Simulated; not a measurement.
# Ce2Cr2O6, r2SCAN +U: a self-consistent calculation at fixed positions

Program: an electronic-structure code (development build), plane waves with its own PAW datasets. The cell is a known structure type with other elements put in, at an estimated volume. It was generated, and needn't be a real material.

## Input

Lengths are in Å, energies in eV and positions fractional. Keys for the starting density, mixing and convergence are left out.

```yaml
crystal:
  lattice:
    - [-2.79829157, 3.95541774, 2.80335427]
    - [5.59658213, 0.0, 0.0]
    - [2.79829157, 3.95541774, -2.80335427]
  atoms:
    - { symbol: Ce, position: [0.2486, 0.9986, 0.2514], spin: 1.0 }
    - { symbol: Ce, position: [0.7514, 0.0014, 0.7486], spin: -1.0 }
    - { symbol: Cr, position: [0.5, 0.5, 0.5], spin: 3.0 }
    - { symbol: Cr, position: [0.0, 0.5, 0.0], spin: -3.0 }
    - { symbol: O, position: [0.726, 0.476, 0.774], spin: 0.0 }
    - { symbol: O, position: [0.274, 0.524, 0.226], spin: 0.0 }
    - { symbol: O, position: [0.232, 0.5, 0.732], spin: 0.0 }
    - { symbol: O, position: [0.768, 0.0, 0.268], spin: 0.0 }
    - { symbol: O, position: [0.768, 0.5, 0.268], spin: 0.0 }
    - { symbol: O, position: [0.232, 0.0, 0.732], spin: 0.0 }
kpoints:
  mp_grid: { grid: [4, 5, 4], shift: [0.0, 0.0, 0.0] }
magnetization:
  spin_polarized: true
scf:
  occupations: { method: methfessel_paxton, width: 0.1259 }
hamiltonian:
  pseudopotentials: { kind: paw }
  xc: r2scan
  hubbard:
    projectors: all-electron-ortho-atomic
    sites:
      - { species: Ce, l: f, u_eff: 3.57 }
      - { species: Cr, l: d, u_eff: 1.47 }
basis:
  ecutwfc: 500
```

## Result

- Free energy: -23368.9172 eV per cell, -2336.8917 eV per atom (its zero depends on the PAW datasets)
- Energy extrapolated to zero smearing: -23368.9172 eV per cell
- Valence electrons: 88
- k-points at the start of the run: 42
- Spin: collinear
- Total spin moment of the cell: about 0.0 μB

Electrons near each atom are the smooth valence density's integral over a sphere (radii in Å: Ce 1.40, Cr 1.40, O 0.95). The spheres may overlap, only waves up to 11 Å⁻¹ are summed, and the values aren't ionic charges. The spin moments are the program's own, from other spheres that don't overlap.

| Atom | Electrons | Spin moment, μB |
|---|---|---|
| Ce 1 | 9.09 | 0.97 |
| Ce 2 | 9.09 | -0.97 |
| Cr 3 | 14.08 | 2.40 |
| Cr 4 | 14.08 | -2.40 |
| O 5 | 5.74 | 0.00 |
| O 6 | 5.74 | 0.00 |
| O 7 | 5.74 | 0.00 |
| O 8 | 5.74 | 0.00 |
| O 9 | 5.74 | 0.00 |
| O 10 | 5.74 | 0.00 |

Long-wave Fourier components of the smooth valence density, as its integral over the cell times exp(-iG·r), in electrons:

| h k l | d, Å | Re | Im |
|---|---|---|---|
| 0 0 1 | 4.574 | -0.96 | 0.01 |
| 1 0 0 | 4.574 | 0.96 | -0.01 |
| 0 1 0 | 3.961 | -18.6 | 0.00 |
| 1 -1 -1 | 3.961 | -18.6 | 0.00 |
| 1 0 1 | 3.955 | 18.2 | 0.00 |
| 1 0 -1 | 2.803 | 16.7 | 0.00 |
| 0 1 2 | 2.799 | -17.1 | 0.00 |
| 1 1 1 | 2.799 | -17.1 | 0.00 |
| 1 -1 1 | 2.799 | -17.1 | 0.00 |
| 2 -1 0 | 2.799 | -17.1 | 0.00 |
| 1 -2 -1 | 2.798 | 17.0 | 0.00 |
| 0 1 -1 | 2.389 | -2.37 | -0.01 |
| 1 1 0 | 2.389 | 2.37 | -0.01 |
| 1 -1 -2 | 2.389 | -2.37 | -0.01 |

This state isn't known to be the ground state. An open f shell has many self-consistent states, and a run often ends in a higher one.
